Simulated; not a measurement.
# K2Sc2SeS3, PBE: a self-consistent calculation at fixed positions

Program: an electronic-structure code (development build), plane waves with its own PAW datasets. The cell is a crystal's, with a point defect. It was generated, and needn't be a real material.

## Input

Lengths are in Å, energies in eV and positions fractional. Keys for the starting density, mixing and convergence are left out.

```yaml
crystal:
  lattice:
    - [5.666287, 3.189781, -0.090313]
    - [-1.92072, 3.245133, 0.144496]
    - [-0.207075, -1.96598, 7.388724]
  atoms:
    - { symbol: K, position: [0.016066, 0.069849, 0.015942] }
    - { symbol: K, position: [0.48998, 0.557294, 0.993103] }
    - { symbol: Sc, position: [0.292401, 0.694583, 0.521453] }
    - { symbol: Sc, position: [0.740366, 0.2303, 0.478263] }
    - { symbol: Se, position: [0.112742, 0.370408, 0.701916] }
    - { symbol: S, position: [0.580871, 0.849253, 0.684279] }
    - { symbol: S, position: [0.38919, 0.071554, 0.292412] }
    - { symbol: S, position: [0.892515, 0.60438, 0.312495] }
kpoints:
  mp_grid: { grid: [3, 5, 3], shift: [0.0, 0.0, 0.0] }
magnetization:
  spin_polarized: false
scf:
  occupations: { method: fermi_dirac }
  lower_state_search: "off"
hamiltonian:
  pseudopotentials: { kind: paw }
  xc: pbe
basis:
  ecutwfc: 420
```

## Result

- Free energy: -15534.0904 eV per cell, -1941.7613 eV per atom (its zero depends on the PAW datasets)
- Energy extrapolated to zero smearing: -15534.0903 eV per cell
- Valence electrons: 74
- k-points at the start of the run: 23
- Spin: not polarised

Electrons near each atom are the smooth valence density's integral over a sphere (radii in Å: K 1.40, Sc 1.40, Se 1.40, S 1.32). The spheres may overlap, only waves up to 11 Å⁻¹ are summed, and the values aren't ionic charges.

| Atom | Electrons |
|---|---|
| K 1 | 7.89 |
| K 2 | 7.91 |
| Sc 3 | 9.99 |
| Sc 4 | 9.61 |
| Se 5 | 15.23 |
| S 6 | 5.61 |
| S 7 | 5.42 |
| S 8 | 5.41 |

Long-wave Fourier components of the smooth valence density, as its integral over the cell times exp(-iG·r), in electrons:

| h k l | d, Å | Re | Im |
|---|---|---|---|
| 0 0 1 | 7.428 | -13.6 | 8.60 |
| 1 0 0 | 6.407 | 3.66 | -8.12 |
| 1 0 -1 | 5.318 | -7.97 | -5.23 |
| 1 0 1 | 4.490 | 9.09 | 5.34 |
| 0 0 2 | 3.714 | 7.38 | -5.95 |
| 0 1 0 | 3.714 | -7.82 | -6.18 |
| 0 1 -1 | 3.584 | -0.84 | 8.78 |
| 1 0 -2 | 3.479 | 0.00 | 8.61 |
| 1 -1 0 | 3.287 | -5.10 | 17.3 |
| 2 0 0 | 3.204 | 2.89 | -5.74 |
| 1 1 -1 | 3.172 | 1.68 | 3.05 |
| 1 1 0 | 3.144 | 2.89 | -5.81 |
| 2 0 -1 | 3.142 | 3.22 | -2.29 |
| 0 1 1 | 3.110 | 7.05 | -6.26 |

This state isn't known to be the ground state.
